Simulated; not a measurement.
# Ba2CaTeO6, r2SCAN: a self-consistent calculation at fixed positions

Program: an electronic-structure code (development build), plane waves with its own PAW datasets. The cell is a known structure type with other elements put in, at an estimated volume, with no exact symmetry. It was generated, and needn't be a real material.

## Input

Lengths are in Å, energies in eV and positions fractional. Keys for the starting density, mixing and convergence are left out.

```yaml
crystal:
  lattice:
    - [0.06076163, 4.1870127, 4.14044405]
    - [4.19868602, 0.04582373, 4.15538195]
    - [4.22131051, 4.22457508, 0.02319925]
  atoms:
    - { symbol: Ba, position: [0.222472, 0.23831, 0.229224] }
    - { symbol: Ba, position: [0.791842, 0.766316, 0.704176] }
    - { symbol: Ca, position: [0.99342, 0.95936, 0.038759] }
    - { symbol: Te, position: [0.512454, 0.519996, 0.47195] }
    - { symbol: O, position: [0.675002, 0.280276, 0.297224] }
    - { symbol: O, position: [0.27672, 0.692597, 0.293622] }
    - { symbol: O, position: [0.284035, 0.742001, 0.736209] }
    - { symbol: O, position: [0.730476, 0.265301, 0.695515] }
    - { symbol: O, position: [0.248011, 0.228941, 0.739222] }
    - { symbol: O, position: [0.706107, 0.7364, 0.295599] }
kpoints:
  mp_grid: { grid: [4, 4, 4], shift: [0.0, 0.5, 0.0] }
magnetization:
  spin_polarized: false
scf:
  occupations: { method: cold, width: 0.0347 }
  lower_state_search: "off"
hamiltonian:
  pseudopotentials: { kind: paw }
  xc: r2scan
basis:
  ecutwfc: 500
```

## Result

- Free energy: -24163.6362 eV per cell, -2416.3636 eV per atom (its zero depends on the PAW datasets)
- Energy extrapolated to zero smearing: -24163.6362 eV per cell
- Valence electrons: 82
- k-points at the start of the run: 32
- Spin: not polarised

Electrons near each atom are the smooth valence density's integral over a sphere (radii in Å: Ba 1.40, Ca 1.40, Te 1.40, O 0.95). The spheres may overlap, only waves up to 11 Å⁻¹ are summed, and the values aren't ionic charges.

| Atom | Electrons |
|---|---|
| Ba 1 | 7.37 |
| Ba 2 | 7.39 |
| Ca 3 | 8.85 |
| Te 4 | 16.37 |
| O 5 | 5.91 |
| O 6 | 5.94 |
| O 7 | 5.72 |
| O 8 | 5.81 |
| O 9 | 5.65 |
| O 10 | 6.00 |

Long-wave Fourier components of the smooth valence density, as its integral over the cell times exp(-iG·r), in electrons:

| h k l | d, Å | Re | Im |
|---|---|---|---|
| 1 1 1 | 4.860 | -8.77 | -0.05 |
| 0 0 1 | 4.824 | -13.0 | -3.60 |
| 0 1 0 | 4.790 | -7.19 | 3.03 |
| 1 0 0 | 4.767 | -8.59 | 0.37 |
| 1 0 1 | 4.182 | 19.3 | -1.59 |
| 0 1 1 | 4.179 | 18.7 | 2.06 |
| 1 1 0 | 4.136 | 18.1 | -0.54 |
| 1 1 2 | 2.986 | 13.0 | 2.88 |
| 1 2 1 | 2.953 | 11.4 | 2.42 |
| 2 1 1 | 2.944 | 11.7 | -2.69 |
| 0 1 -1 | 2.938 | 12.3 | -3.81 |
| 1 -1 0 | 2.927 | 13.5 | -0.94 |
| 1 0 -1 | 2.926 | 13.0 | -6.76 |
| 1 2 2 | 2.538 | -0.02 | -0.36 |

This state isn't known to be the ground state.
